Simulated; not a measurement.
# Ga2N2, a composed functional: a self-consistent calculation at fixed positions

Program: an electronic-structure code (development build), plane waves with its own PAW datasets. The cell is strained, with displaced atoms. It was generated, and needn't be a real material.

## Input

Lengths are in Å, energies in eV and positions fractional. Keys for the starting density, mixing and convergence are left out.

```yaml
crystal:
  lattice:
    - [3.058742, -0.014393, 0.001234]
    - [-1.541836, 2.678999, -0.01207]
    - [0.00201, -0.021544, 5.084183]
  atoms:
    - { symbol: Ga, position: [0.668719, 0.319427, 0.995245] }
    - { symbol: Ga, position: [0.345752, 0.662834, 0.487527] }
    - { symbol: "N", position: [0.666792, 0.334658, 0.367166] }
    - { symbol: "N", position: [0.317784, 0.673014, 0.888819] }
kpoints:
  mp_grid: { grid: [5, 5, 2], shift: [0, 0, 0] }
magnetization:
  spin_polarized: false
scf:
  occupations: { method: fermi_dirac }
hamiltonian:
  pseudopotentials: { kind: paw }
  xc:
    exchange: pbe
    correlation: pbe
    exx: { coeff: 0.26, omega: 0.327 }
basis:
  ecutwfc: 420
```

## Result

The hybrid ran on the mesh above. Its free energy and density were then corrected to a 7×7×4 mesh, by adding the change that a PBE run showed between the two meshes.

- Free energy: -8336.1800 eV per cell, -2084.0450 eV per atom (its zero depends on the PAW datasets)
- Valence electrons: 36
- k-points at the start of the run: 26
- Spin: not polarised

Electrons near each atom are the smooth valence density's integral over a sphere (radii in Å: Ga 1.40, N 1.02). The spheres may overlap, only waves up to 11 Å⁻¹ are summed, and the values aren't ionic charges.

| Atom | Electrons |
|---|---|
| Ga 1 | 13.62 |
| Ga 2 | 13.25 |
| N 3 | 5.20 |
| N 4 | 5.20 |

Long-wave Fourier components of the smooth valence density, as its integral over the cell times exp(-iG·r), in electrons:

| h k l | d, Å | Re | Im |
|---|---|---|---|
| 0 0 1 | 5.084 | 0.47 | -0.97 |
| 0 1 0 | 2.672 | -11.2 | -0.37 |
| 1 -1 0 | 2.665 | -12.0 | 0.57 |
| 1 0 0 | 2.644 | -11.8 | 0.26 |
| 0 0 2 | 2.542 | 16.6 | 7.84 |
| 0 1 -1 | 2.373 | 3.36 | -10.8 |
| 1 -1 1 | 2.365 | -4.22 | -10.2 |
| 0 1 1 | 2.357 | -1.89 | -9.91 |
| 1 -1 -1 | 2.356 | 0.67 | -10.3 |
| 1 0 -1 | 2.349 | -2.03 | 9.26 |
| 1 0 1 | 2.342 | 3.30 | 10.3 |
| 0 1 -2 | 1.849 | -5.70 | 2.44 |
| 1 -1 2 | 1.844 | -7.08 | -1.58 |
| 1 0 -2 | 1.836 | -7.49 | 2.27 |

This state isn't known to be the ground state.
